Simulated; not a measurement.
# CoSe4SnCu2, PBE: a self-consistent calculation at fixed positions

Program: an electronic-structure code (development build), plane waves with its own PAW datasets. The cell matches entry 1533615 of the Crystallography Open Database, at 0.970 times its volume per atom.

## Input

Lengths are in Å, energies in eV and positions fractional. Keys for the starting density, mixing and convergence are left out.

```yaml
crystal:
  lattice:
    - [0.0, 5.61091, 0.0]
    - [5.61091, 0.0, 0.0]
    - [2.805455, 2.805455, -5.600713]
  atoms:
    - { symbol: Co, position: [0.0, 0.0, 0.0] }
    - { symbol: Se, position: [0.3702, 0.3702, 0.7384] }
    - { symbol: Se, position: [0.6298, 0.1086, 0.2616] }
    - { symbol: Se, position: [0.8914, 0.8914, 0.7384] }
    - { symbol: Se, position: [0.1086, 0.6298, 0.2616] }
    - { symbol: Sn, position: [0.5, 0.5, 0.0] }
    - { symbol: Cu, position: [0.75, 0.25, 0.5] }
    - { symbol: Cu, position: [0.25, 0.75, 0.5] }
kpoints:
  mp_grid: { grid: [4, 4, 3], shift: [0.5, 0.5, 0.0] }
magnetization:
  spin_polarized: false
scf:
  occupations: { method: gaussian, width: 0.0384 }
  lower_state_search: "off"
hamiltonian:
  pseudopotentials: { kind: paw }
  xc: pbe
basis:
  ecutwfc: 420
```

## Result

- Free energy: -46278.0733 eV per cell, -5784.7592 eV per atom (its zero depends on the PAW datasets)
- Energy extrapolated to zero smearing: -46278.0711 eV per cell
- Valence electrons: 133
- k-points at the start of the run: 16
- Spin: not polarised

Electrons near each atom are the smooth valence density's integral over a sphere (radii in Å: Co 1.39, Se 1.40, Sn 1.40, Cu 1.40). The spheres may overlap, only waves up to 11 Å⁻¹ are summed, and the values aren't ionic charges.

| Atom | Electrons |
|---|---|
| Co 1 | 16.55 |
| Se 2 | 15.15 |
| Se 3 | 15.15 |
| Se 4 | 15.15 |
| Se 5 | 15.15 |
| Sn 6 | 12.36 |
| Cu 7 | 18.64 |
| Cu 8 | 18.64 |

Long-wave Fourier components of the smooth valence density, as its integral over the cell times exp(-iG·r), in electrons:

| h k l | d, Å | Re | Im |
|---|---|---|---|
| 0 0 1 | 5.601 | -12.0 | 0.00 |
| 0 1 0 | 5.017 | 6.51 | 0.00 |
| 0 1 1 | 5.017 | 6.51 | 0.00 |
| 1 0 0 | 5.017 | 6.51 | 0.00 |
| 1 0 1 | 5.017 | 6.51 | 0.00 |
| 1 1 1 | 3.967 | -8.12 | 0.00 |
| 1 -1 0 | 3.967 | -8.12 | 0.00 |
| 1 1 0 | 3.237 | 51.7 | 45.2 |
| 1 1 2 | 3.237 | 51.7 | -45.2 |
| 1 -1 1 | 3.237 | 51.7 | 45.2 |
| 1 -1 -1 | 3.237 | 51.7 | -45.2 |
| 0 1 2 | 3.108 | 2.21 | 0.00 |
| 0 1 -1 | 3.108 | 2.21 | 0.00 |
| 1 0 2 | 3.108 | 2.21 | 0.00 |

This state isn't known to be the ground state.
